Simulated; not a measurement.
# Y2S6Ag2Ba2, r2SCAN: a self-consistent calculation at fixed positions

Program: an electronic-structure code (development build), plane waves with its own PAW datasets. The cell is disordered. It was generated, and needn't be a real material.

## Input

Lengths are in Å, energies in eV and positions fractional. Keys for the starting density, mixing and convergence are left out.

```yaml
crystal:
  lattice:
    - [7.96902, -0.890385, -0.317899]
    - [-0.348254, 5.66355, -0.280211]
    - [-0.743821, -0.722776, 7.274479]
  atoms:
    - { symbol: "Y", position: [0.156196, 0.909388, 0.998376] }
    - { symbol: "Y", position: [0.171669, 0.365059, 0.713623] }
    - { symbol: S, position: [0.935647, 0.416503, 0.968302] }
    - { symbol: S, position: [0.408277, 0.341807, 0.227012] }
    - { symbol: S, position: [0.317101, 0.788368, 0.561874] }
    - { symbol: S, position: [0.674239, 0.457061, 0.447364] }
    - { symbol: Ag, position: [0.972488, 0.341648, 0.311009] }
    - { symbol: Ag, position: [0.798281, 0.071413, 0.564593] }
    - { symbol: S, position: [0.099614, 0.953815, 0.392047] }
    - { symbol: S, position: [0.954588, 0.697426, 0.585525] }
    - { symbol: Ba, position: [0.551053, 0.183969, 0.862071] }
    - { symbol: Ba, position: [0.739481, 0.781661, 0.145593] }
kpoints:
  mp_grid: { grid: [3, 3, 3], shift: [0.0, 0.5, 0.5] }
magnetization:
  spin_polarized: false
scf:
  occupations: { method: fermi_dirac }
  lower_state_search: "off"
hamiltonian:
  pseudopotentials: { kind: paw }
  xc: r2scan
basis:
  ecutwfc: 500
```

## Result

- Free energy: -40296.7572 eV per cell, -3358.0631 eV per atom (its zero depends on the PAW datasets)
- Energy extrapolated to zero smearing: -40296.6464 eV per cell
- Valence electrons: 116
- k-points at the start of the run: 14
- Spin: not polarised

Electrons near each atom are the smooth valence density's integral over a sphere (radii in Å: Y 1.40, S 1.32, Ag 1.40, Ba 1.40). The spheres may overlap, only waves up to 11 Å⁻¹ are summed, and the values aren't ionic charges.

| Atom | Electrons |
|---|---|
| Y 1 | 8.71 |
| Y 2 | 8.77 |
| S 3 | 5.33 |
| S 4 | 5.17 |
| S 5 | 5.19 |
| S 6 | 5.19 |
| Ag 7 | 18.03 |
| Ag 8 | 18.00 |
| S 9 | 5.34 |
| S 10 | 5.31 |
| Ba 11 | 7.42 |
| Ba 12 | 7.38 |

Long-wave Fourier components of the smooth valence density, as its integral over the cell times exp(-iG·r), in electrons:

| h k l | d, Å | Re | Im |
|---|---|---|---|
| 1 0 0 | 7.811 | 29.4 | 11.8 |
| 0 0 1 | 7.185 | -18.1 | -4.99 |
| 1 0 -1 | 5.756 | -16.1 | -3.64 |
| 0 1 0 | 5.521 | 4.26 | -19.8 |
| 1 -1 0 | 4.979 | -9.92 | 11.4 |
| 1 0 1 | 4.919 | -5.80 | -21.7 |
| 0 1 -1 | 4.779 | -1.48 | -3.18 |
| 1 -1 1 | 4.192 | 3.12 | -23.2 |
| 1 1 0 | 4.150 | 3.02 | -0.87 |
| 0 1 1 | 4.064 | -5.83 | 15.9 |
| 1 -1 -1 | 4.000 | 5.05 | -15.6 |
| 1 1 -1 | 3.969 | 8.40 | -6.64 |
| 2 0 0 | 3.906 | -1.55 | 2.73 |
| 2 0 -1 | 3.682 | 1.16 | 2.62 |

This state isn't known to be the ground state.
